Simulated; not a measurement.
# Rh2O4, LDA +U with spin-orbit coupling: a self-consistent calculation at fixed positions

Program: an electronic-structure code (development build), plane waves with its own PAW datasets. The cell is a known structure type with other elements put in, at an estimated volume. It was generated, and needn't be a real material.

## Input

Lengths are in Å, energies in eV and positions fractional. Keys for the starting density, mixing and convergence are left out.

```yaml
crystal:
  lattice:
    - [4.55072602, 0.0, 0.0]
    - [0.0, 4.55072602, 0.0]
    - [0.0, 0.0, 2.99142738]
  atoms:
    - { symbol: Rh, position: [0.0, 0.0, 0.0] }
    - { symbol: Rh, position: [0.5, 0.5, 0.5] }
    - { symbol: O, position: [0.304, 0.304, 0.0] }
    - { symbol: O, position: [0.696, 0.696, 0.0] }
    - { symbol: O, position: [0.804, 0.196, 0.5] }
    - { symbol: O, position: [0.196, 0.804, 0.5] }
kpoints:
  mp_grid: { grid: [4, 4, 6], shift: [0.0, 0.0, 0.0] }
magnetization:
  noncollinear: true
  spin_orbit: true
scf:
  occupations: { method: fermi_dirac }
hamiltonian:
  pseudopotentials: { kind: paw_fr }
  xc: lda
  hubbard:
    projectors: all-electron-ortho-atomic
    sites: [{ species: Rh, l: d, u_eff: 1.09 }]
basis:
  ecutwfc: 420
```

## Result

- Free energy: -14775.4859 eV per cell, -2462.5810 eV per atom (its zero depends on the PAW datasets)
- Energy extrapolated to zero smearing: -14775.4256 eV per cell
- Valence electrons: 58
- k-points at the start of the run: 24
- Spin: spinor wavefunctions, with every site's spin moment under 0.01 μB

Electrons near each atom are the smooth valence density's integral over a sphere (radii in Å: Rh 1.40, O 0.95). The spheres may overlap, only waves up to 11 Å⁻¹ are summed, and the values aren't ionic charges.

| Atom | Electrons |
|---|---|
| Rh 1 | 17.09 |
| Rh 2 | 17.09 |
| O 3 | 5.69 |
| O 4 | 5.69 |
| O 5 | 5.69 |
| O 6 | 5.69 |

Eigenvalues of the Hubbard occupation matrices (spin and orbital together):

- Rh 1 4d: 0.46 0.46 0.49 0.49 0.84 0.84 0.90 0.90 0.97 0.97
- Rh 2 4d: 0.46 0.46 0.49 0.49 0.84 0.84 0.90 0.90 0.97 0.97

Long-wave Fourier components of the smooth valence density, as its integral over the cell times exp(-iG·r), in electrons:

| h k l | d, Å | Re | Im |
|---|---|---|---|
| 1 1 0 | 3.218 | 24.1 | 0.00 |
| 1 -1 0 | 3.218 | 24.1 | 0.00 |
| 0 1 1 | 2.500 | 12.6 | 0.00 |
| 0 1 -1 | 2.500 | 12.6 | 0.00 |
| 1 0 1 | 2.500 | 12.6 | 0.00 |
| 1 0 -1 | 2.500 | 12.6 | 0.00 |
| 0 2 0 | 2.275 | 5.18 | 0.00 |
| 2 0 0 | 2.275 | 5.18 | 0.00 |
| 1 1 1 | 2.191 | -11.8 | 0.00 |
| 1 1 -1 | 2.191 | -11.8 | 0.00 |
| 1 -1 1 | 2.191 | 11.8 | 0.00 |
| 1 -1 -1 | 2.191 | 11.8 | 0.00 |
| 1 2 0 | 2.035 | 7.24 | 0.00 |
| 1 -2 0 | 2.035 | -7.24 | 0.00 |

This state isn't known to be the ground state.
